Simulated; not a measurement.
# Eu2, r2SCAN: a self-consistent calculation at fixed positions

Program: an electronic-structure code (development build), plane waves with its own PAW datasets. The cell is a known structure type with other elements put in, at an estimated volume. It was generated, and needn't be a real material.

## Input

Lengths are in Å, energies in eV and positions fractional. Keys for the starting density, mixing and convergence are left out.

```yaml
crystal:
  lattice:
    - [2.81737247, 4.87983108, 0.0]
    - [-2.81737247, 4.87983108, 0.0]
    - [0.0, -3.25322138, 7.84864014]
  atoms:
    - { symbol: Eu, position: [0.07, 0.07, 0.21] }
    - { symbol: Eu, position: [0.93, 0.93, 0.79] }
kpoints:
  mp_grid: { grid: [4, 4, 3], shift: [0.5, 0.5, 0.0] }
magnetization:
  spin_polarized: false
scf:
  occupations: { method: fermi_dirac }
  lower_state_search: standard
hamiltonian:
  pseudopotentials: { kind: paw }
  xc: r2scan
basis:
  ecutwfc: 500
```

## Result

- Free energy: -17541.5073 eV per cell, -8770.7536 eV per atom (its zero depends on the PAW datasets)
- Energy extrapolated to zero smearing: -17541.3000 eV per cell
- Valence electrons: 34
- k-points at the start of the run: 16
- Spin: not polarised

Electrons near each atom are the smooth valence density's integral over a sphere (radii in Å: Eu 1.40). The spheres may overlap, only waves up to 11 Å⁻¹ are summed, and the values aren't ionic charges.

| Atom | Electrons |
|---|---|
| Eu 1 | 14.68 |
| Eu 2 | 14.68 |

Long-wave Fourier components of the smooth valence density, as its integral over the cell times exp(-iG·r), in electrons:

| h k l | d, Å | Re | Im |
|---|---|---|---|
| 0 0 1 | 7.849 | 7.69 | 0.00 |
| 0 1 0 | 4.778 | 23.4 | 0.00 |
| 1 0 0 | 4.778 | 23.4 | 0.00 |
| 1 1 -1 | 4.778 | 23.4 | 0.00 |
| 0 1 -1 | 4.508 | 16.0 | 0.00 |
| 1 0 -1 | 4.508 | 16.0 | 0.00 |
| 1 1 0 | 4.508 | 16.0 | 0.00 |
| 0 0 2 | 3.924 | -19.8 | 0.00 |
| 0 1 1 | 3.757 | -4.16 | 0.00 |
| 1 0 1 | 3.757 | -4.16 | 0.00 |
| 1 1 -2 | 3.757 | -4.14 | 0.00 |
| 0 1 -2 | 3.389 | -12.4 | 0.00 |
| 1 0 -2 | 3.389 | -12.4 | 0.00 |
| 1 1 1 | 3.389 | -12.4 | 0.00 |

This state isn't known to be the ground state.
